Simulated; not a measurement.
# Sb4Br4S4, BLYP: a self-consistent calculation at fixed positions

Program: an electronic-structure code (development build), plane waves with its own PAW datasets. The cell is a crystal's, with a point defect. It was generated, and needn't be a real material.

## Input

Lengths are in Å, energies in eV and positions fractional. Keys for the starting density, mixing and convergence are left out.

```yaml
crystal:
  lattice:
    - [8.506254, 0.431624, 0.337756]
    - [0.511573, 10.011531, 0.047595]
    - [0.162336, 0.019301, 4.083157]
  atoms:
    - { symbol: Sb, position: [0.120821, 0.135356, 0.271531] }
    - { symbol: Sb, position: [0.878194, 0.868169, 0.768439] }
    - { symbol: Br, position: [0.631662, 0.355889, 0.242815] }
    - { symbol: Sb, position: [0.384438, 0.644315, 0.758677] }
    - { symbol: Br, position: [0.504276, 0.822279, 0.274814] }
    - { symbol: Sb, position: [0.481526, 0.17181, 0.761432] }
    - { symbol: Br, position: [0.01181, 0.669089, 0.257151] }
    - { symbol: Br, position: [0.991608, 0.31985, 0.734526] }
    - { symbol: S, position: [0.827602, 0.048253, 0.249328] }
    - { symbol: S, position: [0.148215, 0.953304, 0.738503] }
    - { symbol: S, position: [0.345544, 0.450066, 0.260007] }
    - { symbol: S, position: [0.660842, 0.545876, 0.738105] }
kpoints:
  mp_grid: { grid: [2, 2, 5], shift: [0.0, 0.5, 0.5] }
magnetization:
  spin_polarized: false
scf:
  occupations: { method: fermi_dirac }
  lower_state_search: "off"
hamiltonian:
  pseudopotentials: { kind: paw }
  xc: blyp
basis:
  ecutwfc: 420
```

## Result

- Free energy: -40810.4557 eV per cell, -3400.8713 eV per atom (its zero depends on the PAW datasets)
- Energy extrapolated to zero smearing: -40810.3386 eV per cell
- Valence electrons: 112
- k-points at the start of the run: 10
- Spin: not polarised

Electrons near each atom are the smooth valence density's integral over a sphere (radii in Å: Sb 1.40, Br 1.40, S 1.32). The spheres may overlap, only waves up to 11 Å⁻¹ are summed, and the values aren't ionic charges.

| Atom | Electrons |
|---|---|
| Sb 1 | 12.84 |
| Sb 2 | 12.85 |
| Br 3 | 5.90 |
| Sb 4 | 12.87 |
| Br 5 | 6.03 |
| Sb 6 | 12.78 |
| Br 7 | 6.00 |
| Br 8 | 6.03 |
| S 9 | 5.19 |
| S 10 | 5.28 |
| S 11 | 5.07 |
| S 12 | 5.15 |

Long-wave Fourier components of the smooth valence density, as its integral over the cell times exp(-iG·r), in electrons:

| h k l | d, Å | Re | Im |
|---|---|---|---|
| 0 1 0 | 9.973 | 9.68 | -1.13 |
| 1 0 0 | 8.453 | -2.16 | -5.43 |
| 1 1 0 | 6.796 | 13.4 | 4.01 |
| 1 -1 0 | 6.149 | 21.0 | 1.06 |
| 0 2 0 | 4.986 | -7.57 | -12.9 |
| 1 2 0 | 4.498 | -15.1 | 13.0 |
| 2 0 0 | 4.227 | 19.4 | 8.18 |
| 1 -2 0 | 4.117 | 23.5 | -7.91 |
| 0 0 1 | 4.074 | -0.74 | 13.1 |
| 2 1 0 | 4.041 | -17.3 | -7.24 |
| 1 0 1 | 3.788 | -4.75 | -9.25 |
| 0 1 1 | 3.776 | -10.7 | 0.62 |
| 0 1 -1 | 3.767 | 10.7 | 1.58 |
| 2 -1 0 | 3.757 | 22.1 | 0.90 |

This state isn't known to be the ground state.
